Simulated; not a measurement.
# Ir4Ga4Ge2Pd4Sc2, r2SCAN: a self-consistent calculation at fixed positions

Program: an electronic-structure code (development build), plane waves with its own PAW datasets. The cell is a stack of two films. It was generated, and needn't be a real material.

## Input

Lengths are in Å, energies in eV and positions fractional. Keys for the starting density, mixing and convergence are left out.

```yaml
crystal:
  lattice:
    - [4.44123, 0.059444, -0.045272]
    - [2.169135, -3.663673, -0.042248]
    - [-0.155224, 0.077646, 15.125311]
  atoms:
    - { symbol: Ir, position: [0.686501, 0.437487, 0.108935] }
    - { symbol: Ir, position: [0.412295, 0.013326, 0.212013] }
    - { symbol: Ir, position: [0.063327, 0.715865, 0.299465] }
    - { symbol: Ir, position: [0.709533, 0.399459, 0.410108] }
    - { symbol: Ga, position: [0.439099, 0.077961, 0.033891] }
    - { symbol: Ga, position: [0.037376, 0.763739, 0.146347] }
    - { symbol: Ga, position: [0.768329, 0.347574, 0.251899] }
    - { symbol: Ga, position: [0.531859, 0.047595, 0.373123] }
    - { symbol: Ge, position: [0.123522, 0.370225, 0.500907] }
    - { symbol: Ge, position: [0.475657, 0.702442, 0.759414] }
    - { symbol: Pd, position: [0.16002, 0.423802, 0.693758] }
    - { symbol: Pd, position: [0.501682, 0.688264, 0.940841] }
    - { symbol: Pd, position: [0.50326, 0.691155, 0.562291] }
    - { symbol: Pd, position: [0.875996, 0.061493, 0.827141] }
    - { symbol: Sc, position: [0.866692, 0.040299, 0.641793] }
    - { symbol: Sc, position: [0.15043, 0.394133, 0.885114] }
kpoints:
  mp_grid: { grid: [5, 5, 2], shift: [0.5, 0.5, 0.5] }
magnetization:
  spin_polarized: false
scf:
  occupations: { method: cold, width: 0.2453 }
  lower_state_search: "off"
hamiltonian:
  pseudopotentials: { kind: paw }
  xc: r2scan
basis:
  ecutwfc: 500
```

## Result

- Free energy: -103787.5104 eV per cell, -6486.7194 eV per atom (its zero depends on the PAW datasets)
- Energy extrapolated to zero smearing: -103787.5169 eV per cell
- Valence electrons: 242
- k-points at the start of the run: 25
- Spin: not polarised

Electrons near each atom are the smooth valence density's integral over a sphere (radii in Å: Ir 1.40, Ga 1.40, Ge 1.40, Pd 1.40, Sc 1.40). The spheres may overlap, only waves up to 11 Å⁻¹ are summed, and the values aren't ionic charges.

| Atom | Electrons |
|---|---|
| Ir 1 | 16.40 |
| Ir 2 | 16.31 |
| Ir 3 | 16.27 |
| Ir 4 | 16.59 |
| Ga 5 | 12.73 |
| Ga 6 | 12.64 |
| Ga 7 | 13.20 |
| Ga 8 | 13.17 |
| Ge 9 | 13.27 |
| Ge 10 | 13.17 |
| Pd 11 | 17.55 |
| Pd 12 | 17.78 |
| Pd 13 | 17.50 |
| Pd 14 | 17.58 |
| Sc 15 | 9.74 |
| Sc 16 | 9.88 |

Long-wave Fourier components of the smooth valence density, as its integral over the cell times exp(-iG·r), in electrons:

| h k l | d, Å | Re | Im |
|---|---|---|---|
| 0 0 1 | 15.122 | -0.54 | -11.6 |
| 0 0 2 | 7.561 | -20.0 | 0.47 |
| 0 0 3 | 5.041 | -7.74 | 3.40 |
| 1 0 0 | 3.852 | -19.2 | 6.64 |
| 0 0 4 | 3.781 | -4.14 | 2.55 |
| 1 1 0 | 3.759 | 4.66 | -18.3 |
| 1 0 -1 | 3.744 | -24.6 | -5.59 |
| 1 0 1 | 3.722 | 5.61 | 5.18 |
| 0 1 0 | 3.692 | -16.2 | 2.91 |
| 1 1 -1 | 3.668 | 0.99 | -7.15 |
| 1 1 1 | 3.629 | 10.6 | 2.16 |
| 0 1 -1 | 3.596 | 18.3 | 14.0 |
| 0 1 1 | 3.578 | 8.87 | 2.09 |
| 1 0 -2 | 3.449 | -16.3 | 0.08 |

This state isn't known to be the ground state.
